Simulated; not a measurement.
# F8Ba2Cu2, revPBE: a self-consistent calculation at fixed positions

Program: an electronic-structure code (development build), plane waves with its own PAW datasets. The cell matches entry 1534092 of the Crystallography Open Database, at 1.022 times its volume per atom.

## Input

Lengths are in Å, energies in eV and positions fractional. Keys for the starting density, mixing and convergence are left out.

```yaml
crystal:
  lattice:
    - [4.508459, 0.0, 0.0]
    - [2.25423, -7.036662, 0.0]
    - [0.0, 0.0, -5.591255]
  atoms:
    - { symbol: F, position: [0.9321, 0.1358, 0.965] }
    - { symbol: F, position: [0.0679, 0.8642, 0.465] }
    - { symbol: F, position: [0.4812, 0.0376, 0.6635] }
    - { symbol: F, position: [0.5188, 0.9624, 0.1635] }
    - { symbol: F, position: [0.302, 0.396, 0.7573] }
    - { symbol: F, position: [0.698, 0.604, 0.2573] }
    - { symbol: F, position: [0.3291, 0.3418, 0.245] }
    - { symbol: F, position: [0.6709, 0.6582, 0.745] }
    - { symbol: Ba, position: [0.137, 0.726, 0.0] }
    - { symbol: Ba, position: [0.863, 0.274, 0.5] }
    - { symbol: Cu, position: [0.4074, 0.1852, 0.9761] }
    - { symbol: Cu, position: [0.5926, 0.8148, 0.4761] }
kpoints:
  mp_grid: { grid: [4, 3, 3], shift: [0.5, 0.5, 0.0] }
magnetization:
  spin_polarized: false
scf:
  occupations: { method: fermi_dirac }
  lower_state_search: "off"
hamiltonian:
  pseudopotentials: { kind: paw }
  xc: revpbe
basis:
  ecutwfc: 420
```

## Result

- Free energy: -31659.1902 eV per cell, -2638.2658 eV per atom (its zero depends on the PAW datasets)
- Energy extrapolated to zero smearing: -31659.1074 eV per cell
- Valence electrons: 114
- k-points at the start of the run: 12
- Spin: not polarised

Electrons near each atom are the smooth valence density's integral over a sphere (radii in Å: F 0.96, Ba 1.40, Cu 1.40). The spheres may overlap, only waves up to 11 Å⁻¹ are summed, and the values aren't ionic charges.

| Atom | Electrons |
|---|---|
| F 1 | 6.68 |
| F 2 | 6.68 |
| F 3 | 6.73 |
| F 4 | 6.73 |
| F 5 | 6.72 |
| F 6 | 6.72 |
| F 7 | 6.73 |
| F 8 | 6.73 |
| Ba 9 | 7.33 |
| Ba 10 | 7.33 |
| Cu 11 | 19.00 |
| Cu 12 | 19.00 |

Long-wave Fourier components of the smooth valence density, as its integral over the cell times exp(-iG·r), in electrons:

| h k l | d, Å | Re | Im |
|---|---|---|---|
| 0 1 0 | 7.037 | 15.6 | 0.00 |
| 0 1 1 | 4.378 | 6.20 | -26.9 |
| 0 1 -1 | 4.378 | -6.20 | -26.9 |
| 1 0 0 | 4.293 | -30.8 | 0.00 |
| 1 1 0 | 4.293 | -30.8 | 0.00 |
| 0 2 0 | 3.518 | -22.4 | 0.00 |
| 1 0 1 | 3.405 | 3.39 | -18.3 |
| 1 0 -1 | 3.405 | -3.39 | -18.3 |
| 1 1 1 | 3.405 | -3.39 | 18.3 |
| 1 1 -1 | 3.405 | 3.39 | 18.3 |
| 1 -1 0 | 3.251 | 12.1 | 0.00 |
| 1 2 0 | 3.251 | 12.1 | 0.00 |
| 0 2 1 | 2.978 | 9.26 | -30.0 |
| 0 2 -1 | 2.978 | -9.26 | -30.0 |

This state isn't known to be the ground state.
